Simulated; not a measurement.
# Ag, PBE: a self-consistent calculation at fixed positions

Program: an electronic-structure code (development build), plane waves with its own PAW datasets. The cell is a known structure type with other elements put in, at an estimated volume. It was generated, and needn't be a real material.

## Input

Lengths are in Å, energies in eV and positions fractional. Keys for the starting density, mixing and convergence are left out.

```yaml
crystal:
  lattice:
    - [-1.691508, 1.691508, 1.691508]
    - [1.691508, -1.691508, 1.691508]
    - [1.691508, 1.691508, -1.691508]
  atoms:
    - { symbol: Ag, position: [0.0, 0.0, 0.0] }
kpoints:
  mp_grid: { grid: [7, 7, 7], shift: [0.5, 0.5, 0.5] }
magnetization:
  spin_polarized: false
scf:
  occupations: { method: gaussian, width: 0.0154 }
  lower_state_search: "off"
hamiltonian:
  pseudopotentials: { kind: paw }
  xc: pbe
basis:
  ecutwfc: 420
```

## Result

- Free energy: -7590.4507 eV per cell, -7590.4507 eV per atom (its zero depends on the PAW datasets)
- Energy extrapolated to zero smearing: -7590.4504 eV per cell
- Valence electrons: 19
- k-points at the start of the run: 20
- Spin: not polarised

Electrons near each atom are the smooth valence density's integral over a sphere (radii in Å: Ag 1.40). The spheres may overlap, only waves up to 11 Å⁻¹ are summed, and the values aren't ionic charges.

| Atom | Electrons |
|---|---|
| Ag 1 | 17.97 |

Long-wave Fourier components of the smooth valence density, as its integral over the cell times exp(-iG·r), in electrons:

| h k l | d, Å | Re | Im |
|---|---|---|---|
| 1 0 0 | 2.392 | 10.4 | 0.00 |
| 0 0 1 | 2.392 | 10.4 | 0.00 |
| 0 1 0 | 2.392 | 10.4 | 0.00 |
| 0 1 -1 | 2.392 | 10.4 | 0.00 |
| 1 0 -1 | 2.392 | 10.4 | 0.00 |
| 1 -1 0 | 2.392 | 10.4 | 0.00 |
| 1 1 -1 | 1.692 | 6.44 | 0.00 |
| 1 -1 1 | 1.692 | 6.44 | 0.00 |
| 1 -1 -1 | 1.692 | 6.44 | 0.00 |
| 0 1 1 | 1.381 | 4.13 | 0.00 |
| 0 1 -2 | 1.381 | 4.13 | 0.00 |
| 0 2 -1 | 1.381 | 4.13 | 0.00 |
| 1 0 1 | 1.381 | 4.13 | 0.00 |
| 1 0 -2 | 1.381 | 4.13 | 0.00 |

This state isn't known to be the ground state.
